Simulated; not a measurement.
# RuRb2F6, PBE +U: a self-consistent calculation at fixed positions

Program: an electronic-structure code (development build), plane waves with its own PAW datasets. The cell is a known structure type with other elements put in, at an estimated volume. It was generated, and needn't be a real material.

## Input

Lengths are in Å, energies in eV and positions fractional. Keys for the starting density, mixing and convergence are left out.

```yaml
crystal:
  lattice:
    - [0.0, 4.28634469, 4.28634469]
    - [4.28634469, 0.0, 4.28634469]
    - [4.28634469, 4.28634469, 0.0]
  symmetry: { detect: false, time_reversal: true }
  atoms:
    - { symbol: Ru, position: [0.0, 0.0, 0.0], spin: 4.0 }
    - { symbol: Rb, position: [0.25, 0.25, 0.25] }
    - { symbol: Rb, position: [0.75, 0.75, 0.75] }
    - { symbol: F, position: [0.776535776, 0.223464224, 0.223464224] }
    - { symbol: F, position: [0.223464224, 0.776535776, 0.776535776] }
    - { symbol: F, position: [0.223464224, 0.776535776, 0.223464224] }
    - { symbol: F, position: [0.776535776, 0.223464224, 0.776535776] }
    - { symbol: F, position: [0.223464224, 0.223464224, 0.776535776] }
    - { symbol: F, position: [0.776535776, 0.776535776, 0.223464224] }
kpoints:
  mp_grid: { grid: [4, 4, 4], shift: [0.0, 0.0, 0.0] }
magnetization:
  spin_polarized: true
scf:
  occupations: { method: gaussian, width: 0.024 }
  lower_state_search: "off"
hamiltonian:
  pseudopotentials: { kind: paw }
  xc: pbe
  hubbard:
    projectors: all-electron-ortho-atomic
    sites: [{ l: d, u_eff: 2.65, site: 0 }]
basis:
  ecutwfc: 420
```

## Result

- Free energy: -17266.0175 eV per cell, -1918.4464 eV per atom (its zero depends on the PAW datasets)
- Energy extrapolated to zero smearing: -17266.0175 eV per cell
- Valence electrons: 76
- k-points at the start of the run: 36
- Spin: collinear
- Total spin moment of the cell: about 2.0 μB

Electrons near each atom are the smooth valence density's integral over a sphere (radii in Å: Ru 1.40, Rb 1.40, F 0.96). The spheres may overlap, only waves up to 11 Å⁻¹ are summed, and the values aren't ionic charges. The spin moments are the program's own, from other spheres that don't overlap.

| Atom | Electrons | Spin moment, μB |
|---|---|---|
| Ru 1 | 15.93 | 1.17 |
| Rb 2 | 7.45 | 0.00 |
| Rb 3 | 7.45 | 0.00 |
| F 4 | 6.71 | 0.06 |
| F 5 | 6.71 | 0.06 |
| F 6 | 6.71 | 0.06 |
| F 7 | 6.71 | 0.06 |
| F 8 | 6.72 | 0.04 |
| F 9 | 6.72 | 0.04 |

Eigenvalues of the Hubbard occupation matrices (spin up; spin down):

- Ru 1 4d: 0.39 0.39 0.99 0.99 0.99; 0.24 0.25 0.35 0.36 0.99

Long-wave Fourier components of the smooth valence density, as its integral over the cell times exp(-iG·r), in electrons:

| h k l | d, Å | Re | Im |
|---|---|---|---|
| 0 0 1 | 4.949 | 19.1 | 0.00 |
| 0 1 0 | 4.949 | 19.0 | 0.00 |
| 1 0 0 | 4.949 | 19.0 | 0.00 |
| 1 1 1 | 4.949 | 19.1 | 0.00 |
| 0 1 1 | 4.286 | 13.4 | 0.00 |
| 1 0 1 | 4.286 | 13.4 | 0.00 |
| 1 1 0 | 4.286 | 13.3 | 0.00 |
| 0 1 -1 | 3.031 | 8.11 | 0.00 |
| 1 0 -1 | 3.031 | 8.11 | 0.00 |
| 1 1 2 | 3.031 | 8.25 | 0.00 |
| 1 -1 0 | 3.031 | 8.07 | 0.00 |
| 1 2 1 | 3.031 | 8.11 | 0.00 |
| 2 1 1 | 3.031 | 8.11 | 0.00 |
| 0 1 2 | 2.585 | 6.73 | 0.00 |

This state isn't known to be the ground state.
